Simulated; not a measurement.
# Cd2Au2S4Cs2, PBE with spin-orbit coupling: a self-consistent calculation at fixed positions

Program: an electronic-structure code (development build), plane waves with its own PAW datasets. The cell is strained, with displaced atoms. It was generated, and needn't be a real material.

## Input

Lengths are in Å, energies in eV and positions fractional. Keys for the starting density, mixing and convergence are left out.

```yaml
crystal:
  lattice:
    - [6.841485, 0.097718, -0.015596]
    - [3.316431, -7.166521, -0.061086]
    - [0.014302, -0.045776, -6.116837]
  atoms:
    - { symbol: Cd, position: [0.756611, 0.996053, 0.495579] }
    - { symbol: Cd, position: [0.250987, 0.003763, 0.501337] }
    - { symbol: Au, position: [0.494255, 0.006747, 0.006706] }
    - { symbol: Au, position: [0.008494, 0.002455, 0.004489] }
    - { symbol: S, position: [0.608027, 0.784891, 0.708658] }
    - { symbol: S, position: [0.89629, 0.214602, 0.704333] }
    - { symbol: S, position: [0.395742, 0.217996, 0.28043] }
    - { symbol: S, position: [0.106792, 0.776496, 0.290691] }
    - { symbol: Cs, position: [0.254138, 0.498018, 0.766411] }
    - { symbol: Cs, position: [0.749232, 0.49956, 0.225292] }
kpoints:
  mp_grid: { grid: [3, 3, 3], shift: [0.5, 0.5, 0.5] }
magnetization:
  noncollinear: true
  spin_orbit: true
scf:
  occupations: { method: fermi_dirac, width: 0.0103 }
hamiltonian:
  pseudopotentials: { kind: paw_fr }
  xc: pbe
basis:
  ecutwfc: 420
```

## Result

- Free energy: -57853.4288 eV per cell, -5785.3429 eV per atom (its zero depends on the PAW datasets)
- Energy extrapolated to zero smearing: -57853.4288 eV per cell
- Valence electrons: 120
- k-points at the start of the run: 14
- Spin: spinor wavefunctions, with every site's spin moment under 0.01 μB

Electrons near each atom are the smooth valence density's integral over a sphere (radii in Å: Cd 1.40, Au 1.40, S 1.32, Cs 1.40). The spheres may overlap, only waves up to 11 Å⁻¹ are summed, and the values aren't ionic charges.

| Atom | Electrons |
|---|---|
| Cd 1 | 18.66 |
| Cd 2 | 18.64 |
| Au 3 | 17.87 |
| Au 4 | 17.85 |
| S 5 | 5.28 |
| S 6 | 5.32 |
| S 7 | 5.37 |
| S 8 | 5.31 |
| Cs 9 | 6.68 |
| Cs 10 | 6.68 |

Long-wave Fourier components of the smooth valence density, as its integral over the cell times exp(-iG·r), in electrons:

| h k l | d, Å | Re | Im |
|---|---|---|---|
| 0 1 0 | 7.213 | 61.5 | -1.04 |
| 1 0 0 | 6.250 | 0.45 | -1.50 |
| 0 0 1 | 6.116 | -5.41 | -1.60 |
| 1 1 0 | 6.112 | -0.27 | -0.74 |
| 0 1 1 | 4.700 | -4.76 | -2.25 |
| 0 1 -1 | 4.631 | -4.68 | 0.06 |
| 1 0 -1 | 4.376 | -1.62 | -1.50 |
| 1 0 1 | 4.367 | -0.18 | -1.10 |
| 1 1 1 | 4.347 | 0.84 | -0.75 |
| 1 1 -1 | 4.300 | -0.97 | -1.21 |
| 1 -1 0 | 3.988 | 1.47 | -1.57 |
| 1 2 0 | 3.881 | -1.27 | -0.74 |
| 0 2 0 | 3.606 | 52.1 | -1.64 |
| 2 1 0 | 3.420 | 17.1 | -0.08 |

This state isn't known to be the ground state.
